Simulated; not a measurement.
# F4Sr4Li4, a composed functional: a self-consistent calculation at fixed positions

Program: an electronic-structure code (development build), plane waves with its own PAW datasets. The cell is a known structure type with other elements put in, at an estimated volume. It was generated, and needn't be a real material.

## Input

Lengths are in Å, energies in eV and positions fractional. Keys for the starting density, mixing and convergence are left out.

```yaml
crystal:
  lattice:
    - [7.198886, 0.0, 0.0]
    - [0.0, 4.30073, 0.0]
    - [0.0, 0.0, 7.818325]
  atoms:
    - { symbol: F, position: [0.2486, 0.25, 0.8934] }
    - { symbol: F, position: [0.2514, 0.75, 0.3934] }
    - { symbol: F, position: [0.7486, 0.25, 0.6066] }
    - { symbol: F, position: [0.7514, 0.75, 0.1066] }
    - { symbol: Sr, position: [0.0134, 0.25, 0.1947] }
    - { symbol: Sr, position: [0.4866, 0.75, 0.6947] }
    - { symbol: Sr, position: [0.5134, 0.25, 0.3053] }
    - { symbol: Sr, position: [0.9866, 0.75, 0.8053] }
    - { symbol: Li, position: [0.1567, 0.25, 0.5751] }
    - { symbol: Li, position: [0.3433, 0.75, 0.0751] }
    - { symbol: Li, position: [0.6567, 0.25, 0.9249] }
    - { symbol: Li, position: [0.8433, 0.75, 0.4249] }
kpoints:
  mp_grid: { grid: [3, 4, 3], shift: [0.5, 0.0, 0.5] }
magnetization:
  spin_polarized: false
scf:
  occupations: { method: fermi_dirac }
  lower_state_search: "off"
hamiltonian:
  pseudopotentials: { kind: paw }
  xc: { exchange: { b88: 0.45, slater: 0.55 }, correlation: pbesol }
basis:
  ecutwfc: 420
```

## Result

- Free energy: -17914.8440 eV per cell, -1492.9037 eV per atom (its zero depends on the PAW datasets)
- Energy extrapolated to zero smearing: -17914.6845 eV per cell
- Valence electrons: 80
- k-points at the start of the run: 12
- Spin: not polarised

Electrons near each atom are the smooth valence density's integral over a sphere (radii in Å: F 0.96, Sr 1.40, Li 1.40). The spheres may overlap, only waves up to 11 Å⁻¹ are summed, and the values aren't ionic charges.

| Atom | Electrons |
|---|---|
| F 1 | 6.59 |
| F 2 | 6.59 |
| F 3 | 6.59 |
| F 4 | 6.59 |
| Sr 5 | 8.05 |
| Sr 6 | 8.05 |
| Sr 7 | 8.05 |
| Sr 8 | 8.05 |
| Li 9 | 2.55 |
| Li 10 | 2.55 |
| Li 11 | 2.55 |
| Li 12 | 2.55 |

Long-wave Fourier components of the smooth valence density, as its integral over the cell times exp(-iG·r), in electrons:

| h k l | d, Å | Re | Im |
|---|---|---|---|
| 1 0 1 | 5.296 | 5.40 | 0.00 |
| 1 0 -1 | 5.296 | 5.40 | 0.00 |
| 0 0 2 | 3.909 | -7.55 | 0.00 |
| 0 1 1 | 3.768 | -3.02 | 0.00 |
| 0 1 -1 | 3.768 | 3.02 | 0.00 |
| 2 0 0 | 3.599 | -4.95 | 0.00 |
| 1 0 2 | 3.435 | 16.2 | 0.00 |
| 1 0 -2 | 3.435 | -16.2 | 0.00 |
| 1 1 1 | 3.338 | -13.0 | 0.00 |
| 1 1 -1 | 3.338 | -13.0 | 0.00 |
| 1 -1 1 | 3.338 | 13.0 | 0.00 |
| 1 -1 -1 | 3.338 | 13.0 | 0.00 |
| 2 0 1 | 3.270 | 0.16 | 0.00 |
| 2 0 -1 | 3.270 | -0.16 | 0.00 |

This state isn't known to be the ground state.
